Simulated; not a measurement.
# Si2ThOs2, PBE: a self-consistent calculation at fixed positions

Program: an electronic-structure code (development build), plane waves with its own PAW datasets. The cell matches entry 1538228 of the Crystallography Open Database, at 1.003 times its volume per atom.

## Input

Lengths are in Å, energies in eV and positions fractional. Keys for the starting density, mixing and convergence are left out.

```yaml
crystal:
  lattice:
    - [0.0, 4.193381, 0.0]
    - [4.193381, 0.0, 0.0]
    - [2.09669, 2.09669, -4.909309]
  atoms:
    - { symbol: Si, position: [0.375, 0.375, 0.25] }
    - { symbol: Si, position: [0.625, 0.625, 0.75] }
    - { symbol: Th, position: [0.0, 0.0, 0.0] }
    - { symbol: Os, position: [0.75, 0.25, 0.5] }
    - { symbol: Os, position: [0.25, 0.75, 0.5] }
kpoints:
  mp_grid: { grid: [5, 5, 4], shift: [0.5, 0.5, 0.0] }
magnetization:
  spin_polarized: false
scf:
  occupations: { method: gaussian, width: 0.0628 }
  lower_state_search: "off"
hamiltonian:
  pseudopotentials: { kind: paw }
  xc: pbe
basis:
  ecutwfc: 420
```

## Result

- Free energy: -37278.1089 eV per cell, -7455.6218 eV per atom (its zero depends on the PAW datasets)
- Energy extrapolated to zero smearing: -37278.1043 eV per cell
- Valence electrons: 52
- k-points at the start of the run: 33
- Spin: not polarised

Electrons near each atom are the smooth valence density's integral over a sphere (radii in Å: Si 1.40, Th 1.40, Os 1.40). The spheres may overlap, only waves up to 11 Å⁻¹ are summed, and the values aren't ionic charges.

| Atom | Electrons |
|---|---|
| Si 1 | 4.06 |
| Si 2 | 4.06 |
| Th 3 | 8.57 |
| Os 4 | 15.11 |
| Os 5 | 15.11 |

Long-wave Fourier components of the smooth valence density, as its integral over the cell times exp(-iG·r), in electrons:

| h k l | d, Å | Re | Im |
|---|---|---|---|
| 0 0 1 | 4.909 | -18.1 | 0.00 |
| 0 1 0 | 3.856 | 3.18 | 0.00 |
| 0 1 1 | 3.856 | 3.18 | 0.00 |
| 1 0 0 | 3.856 | 3.18 | 0.00 |
| 1 0 1 | 3.856 | 3.18 | 0.00 |
| 1 1 1 | 2.965 | -12.2 | 0.00 |
| 1 -1 0 | 2.965 | -12.2 | 0.00 |
| 0 1 2 | 2.580 | 3.55 | 0.00 |
| 0 1 -1 | 2.580 | 3.56 | 0.00 |
| 1 0 2 | 2.580 | 3.55 | 0.00 |
| 1 0 -1 | 2.580 | 3.56 | 0.00 |
| 1 1 0 | 2.538 | 17.4 | 0.00 |
| 1 1 2 | 2.538 | 17.4 | 0.00 |
| 1 -1 1 | 2.538 | 17.4 | 0.00 |

This state isn't known to be the ground state.
